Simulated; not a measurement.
# LiGaO4Si, Hartree-Fock: a self-consistent calculation at fixed positions

Program: an electronic-structure code (development build), plane waves with its own PAW datasets. The cell is a known structure type with other elements put in, at an estimated volume. It was generated, and needn't be a real material.

## Input

Lengths are in Å, energies in eV and positions fractional. Keys for the starting density, mixing and convergence are left out.

```yaml
crystal:
  lattice:
    - [0.0, 4.668418, 0.0]
    - [4.668418, 0.0, 0.0]
    - [2.334209, 2.334209, -3.613035]
  atoms:
    - { symbol: Li, position: [0.5, 0.5, 0.0] }
    - { symbol: Ga, position: [0.75, 0.25, 0.5] }
    - { symbol: O, position: [0.283, 0.3984, 0.743] }
    - { symbol: O, position: [0.6016, 0.026, 0.257] }
    - { symbol: O, position: [0.974, 0.8586, 0.743] }
    - { symbol: O, position: [0.1414, 0.717, 0.257] }
    - { symbol: Si, position: [0.0, 0.0, 0.0] }
kpoints:
  mp_grid: { grid: [3, 3, 3], shift: [0, 0, 0] }
magnetization:
  spin_polarized: false
scf:
  occupations: { method: fermi_dirac, width: 0.0815 }
hamiltonian:
  pseudopotentials: { kind: paw }
  xc: hf
basis:
  ecutwfc: 420
```

## Result

The hybrid ran on the mesh above. Its free energy and density were then corrected to a 5×5×5 mesh, by adding the change that a PBE run showed between the two meshes.

- Free energy: -6810.0112 eV per cell, -972.8587 eV per atom (its zero depends on the PAW datasets)
- Valence electrons: 44
- k-points at the start of the run: 6
- Spin: not polarised

Electrons near each atom are the smooth valence density's integral over a sphere (radii in Å: Li 1.40, Ga 1.40, O 0.95, Si 1.40). The spheres may overlap, only waves up to 11 Å⁻¹ are summed, and the values aren't ionic charges.

| Atom | Electrons |
|---|---|
| Li 1 | 2.90 |
| Ga 2 | 11.44 |
| O 3 | 5.76 |
| O 4 | 5.76 |
| O 5 | 5.76 |
| O 6 | 5.76 |
| Si 7 | 5.88 |

Long-wave Fourier components of the smooth valence density, as the integral over the cell of the density times exp(-iG·r), in electrons:

| h k l | d, Å | Re | Im |
|---|---|---|---|
| 0 1 0 | 3.921 | 2.65 | -4.68 |
| 0 1 1 | 3.921 | 2.65 | 4.68 |
| 1 0 0 | 3.921 | 2.65 | 4.68 |
| 1 0 1 | 3.921 | 2.65 | -4.68 |
| 0 0 1 | 3.613 | -7.17 | 0.00 |
| 1 1 1 | 3.301 | -7.57 | 0.00 |
| 1 -1 0 | 3.301 | -7.57 | 0.00 |
| 1 1 0 | 2.437 | 10.1 | 12.8 |
| 1 1 2 | 2.437 | 10.1 | -12.8 |
| 1 -1 1 | 2.437 | 10.1 | 12.8 |
| 1 -1 -1 | 2.437 | 10.1 | -12.8 |
| 0 2 1 | 2.334 | -0.22 | 0.00 |
| 2 0 1 | 2.334 | -0.22 | 0.00 |
| 0 1 2 | 2.141 | -3.65 | -10.4 |

This state isn't known to be the ground state.
